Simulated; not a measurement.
# TaS2, r2SCAN with spin-orbit coupling: a self-consistent calculation at fixed positions

Program: an electronic-structure code (development build), plane waves with its own PAW datasets. The cell is strained, with displaced atoms. It was generated, and needn't be a real material.

## Input

Lengths are in Å, energies in eV and positions fractional. Keys for the starting density, mixing and convergence are left out.

```yaml
crystal:
  lattice:
    - [3.332784, 0.030069, -0.03223]
    - [-1.640352, 2.877435, -0.020506]
    - [-0.056379, -0.073969, 5.917055]
  atoms:
    - { symbol: Ta, position: [0.006815, 0.932779, 0.031007] }
    - { symbol: S, position: [0.354757, 0.63889, 0.220335] }
    - { symbol: S, position: [0.635385, 0.429608, 0.750424] }
kpoints:
  mp_grid: { grid: [6, 6, 3], shift: [0.5, 0.0, 0.5] }
magnetization:
  noncollinear: true
  spin_orbit: true
scf:
  occupations: { method: fermi_dirac }
hamiltonian:
  pseudopotentials: { kind: paw_fr }
  xc: r2scan
basis:
  ecutwfc: 500
```

## Result

- Free energy: -11732.9763 eV per cell, -3910.9921 eV per atom (its zero depends on the PAW datasets)
- Energy extrapolated to zero smearing: -11732.9396 eV per cell
- Valence electrons: 25
- k-points at the start of the run: 54
- Spin: spinor wavefunctions, with every site's spin moment under 0.01 μB

Electrons near each atom are the smooth valence density's integral over a sphere (radii in Å: Ta 1.40, S 1.32). The spheres may overlap, only waves up to 11 Å⁻¹ are summed, and the values aren't ionic charges.

| Atom | Electrons |
|---|---|
| Ta 1 | 11.92 |
| S 2 | 6.02 |
| S 3 | 5.50 |

Long-wave Fourier components of the smooth valence density, as the integral over the cell of the density times exp(-iG·r), in electrons:

| h k l | d, Å | Re | Im |
|---|---|---|---|
| 0 0 1 | 5.915 | 11.3 | -1.93 |
| 0 0 2 | 2.957 | 1.06 | -3.43 |
| 1 0 0 | 2.909 | 3.19 | -0.38 |
| 0 1 0 | 2.891 | 1.89 | 3.49 |
| 1 -1 0 | 2.865 | 5.72 | -2.79 |
| 1 0 -1 | 2.641 | 8.42 | 0.66 |
| 0 1 -1 | 2.624 | 1.79 | 4.16 |
| 1 -1 -1 | 2.583 | 1.39 | -2.09 |
| 1 0 1 | 2.581 | 1.97 | -1.65 |
| 1 -1 1 | 2.575 | 7.97 | -2.01 |
| 0 1 1 | 2.572 | 7.22 | 1.04 |
| 1 0 -2 | 2.105 | 5.31 | 1.10 |
| 0 1 -2 | 2.094 | 3.76 | 2.28 |
| 1 -1 -2 | 2.062 | 3.11 | -0.42 |

This state isn't known to be the ground state.
